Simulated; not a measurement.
# Zn2O2, a composed functional: a self-consistent calculation at fixed positions

Program: an electronic-structure code (development build), plane waves with its own PAW datasets. The cell matches entry 2300113 of the Crystallography Open Database, at 0.995 times its volume per atom.

## Input

Lengths are in Å, energies in eV and positions fractional. Keys for the starting density, mixing and convergence are left out.

```yaml
crystal:
  lattice:
    - [3.228697, 0.0, 0.0]
    - [-1.614349, 2.796134, 0.0]
    - [0.0, 0.0, 5.168391]
  atoms:
    - { symbol: Zn, position: [0.3333, 0.6667, 0.0] }
    - { symbol: Zn, position: [0.6666, 0.3333, 0.5] }
    - { symbol: O, position: [0.3333, 0.6667, 0.3821] }
    - { symbol: O, position: [0.6666, 0.3333, 0.8821] }
kpoints:
  mp_grid: { grid: [6, 6, 4], shift: [0.0, 0.0, 0.5] }
magnetization:
  spin_polarized: false
scf:
  occupations: { method: cold, width: 0.2206 }
  lower_state_search: "off"
hamiltonian:
  pseudopotentials: { kind: paw }
  xc:
    exchange: { pbe: { weight: 1.0, kappa: 1.13, mu: 0.1787 } }
    correlation: pbesol
basis:
  ecutwfc: 420
```

## Result

- Free energy: -7750.4582 eV per cell, -1937.6145 eV per atom (its zero depends on the PAW datasets)
- Energy extrapolated to zero smearing: -7750.4582 eV per cell
- Valence electrons: 36
- k-points at the start of the run: 26
- Spin: not polarised

Electrons near each atom are the smooth valence density's integral over a sphere (radii in Å: Zn 1.40, O 0.95). The spheres may overlap, only waves up to 11 Å⁻¹ are summed, and the values aren't ionic charges.

| Atom | Electrons |
|---|---|
| Zn 1 | 11.94 |
| Zn 2 | 11.94 |
| O 3 | 5.73 |
| O 4 | 5.73 |

Long-wave Fourier components of the smooth valence density, as its integral over the cell times exp(-iG·r), in electrons:

| h k l | d, Å | Re | Im |
|---|---|---|---|
| 0 1 0 | 2.796 | -12.4 | 0.00 |
| 1 0 0 | 2.796 | -12.4 | 0.00 |
| 1 -1 0 | 2.796 | -12.4 | 0.00 |
| 0 0 2 | 2.584 | 16.2 | 8.05 |
| 0 1 1 | 2.459 | 4.51 | 8.08 |
| 0 1 -1 | 2.459 | -4.51 | 8.08 |
| 1 -1 1 | 2.459 | 4.50 | 8.08 |
| 1 -1 -1 | 2.459 | -4.51 | 8.08 |
| 1 0 1 | 2.459 | -4.50 | -8.08 |
| 1 0 -1 | 2.459 | 4.51 | -8.08 |
| 0 1 2 | 1.898 | -6.44 | -2.75 |
| 0 1 -2 | 1.898 | -6.44 | 2.75 |
| 1 -1 2 | 1.898 | -6.45 | -2.75 |
| 1 -1 -2 | 1.898 | -6.45 | 2.75 |

This state isn't known to be the ground state.
